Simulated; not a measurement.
# PS4Na3, a composed functional: a self-consistent calculation at fixed positions

Program: an electronic-structure code (development build), plane waves with its own PAW datasets. The cell is a known structure type with other elements put in, at an estimated volume. It was generated, and needn't be a real material.

## Input

Lengths are in Å, energies in eV and positions fractional. Keys for the starting density, mixing and convergence are left out.

```yaml
crystal:
  lattice:
    - [-3.549495, 3.549495, 3.549495]
    - [3.549495, -3.549495, 3.549495]
    - [3.549495, 3.549495, -3.549495]
  atoms:
    - { symbol: P, position: [0.0, 0.0, 0.0] }
    - { symbol: S, position: [0.3804, 0.3804, 0.3804] }
    - { symbol: S, position: [0.6196, 0.0, 0.0] }
    - { symbol: S, position: [0.0, 0.0, 0.6196] }
    - { symbol: S, position: [0.0, 0.6196, 0.0] }
    - { symbol: Na, position: [0.0, 0.5, 0.5] }
    - { symbol: Na, position: [0.5, 0.0, 0.5] }
    - { symbol: Na, position: [0.5, 0.5, 0.0] }
kpoints:
  mp_grid: { grid: [4, 4, 4], shift: [0.0, 0.0, 0.0] }
magnetization:
  spin_polarized: false
scf:
  occupations: { method: fermi_dirac }
  lower_state_search: "off"
hamiltonian:
  pseudopotentials: { kind: paw }
  xc: { exchange: r2scan, correlation: pbe }
basis:
  ecutwfc: 500
```

## Result

- Free energy: -8855.1062 eV per cell, -1106.8883 eV per atom (its zero depends on the PAW datasets)
- Energy extrapolated to zero smearing: -8855.1059 eV per cell
- Valence electrons: 56
- k-points at the start of the run: 8
- Spin: not polarised

Electrons near each atom are the smooth valence density's integral over a sphere (radii in Å: P 1.39, S 1.32, Na 1.40). The spheres may overlap, only waves up to 11 Å⁻¹ are summed, and the values aren't ionic charges.

| Atom | Electrons |
|---|---|
| P 1 | 4.33 |
| S 2 | 5.22 |
| S 3 | 5.22 |
| S 4 | 5.22 |
| S 5 | 5.22 |
| Na 6 | 8.20 |
| Na 7 | 8.20 |
| Na 8 | 8.20 |

Long-wave Fourier components of the smooth valence density, as its integral over the cell times exp(-iG·r), in electrons:

| h k l | d, Å | Re | Im |
|---|---|---|---|
| 1 0 0 | 5.020 | -2.13 | 0.00 |
| 0 0 1 | 5.020 | -2.13 | 0.00 |
| 0 1 0 | 5.020 | -2.13 | 0.00 |
| 0 1 -1 | 5.020 | -2.13 | 0.00 |
| 1 0 -1 | 5.020 | -2.13 | 0.00 |
| 1 -1 0 | 5.020 | -2.13 | 0.00 |
| 1 1 -1 | 3.550 | 13.6 | 0.00 |
| 1 -1 1 | 3.550 | 13.6 | 0.00 |
| 1 -1 -1 | 3.550 | 13.6 | 0.00 |
| 1 1 0 | 2.898 | -6.12 | 6.00 |
| 0 1 1 | 2.898 | -6.12 | 6.00 |
| 0 1 -2 | 2.898 | -6.12 | 6.00 |
| 0 2 -1 | 2.898 | -6.12 | -6.00 |
| 1 0 1 | 2.898 | -6.12 | 6.00 |

This state isn't known to be the ground state.
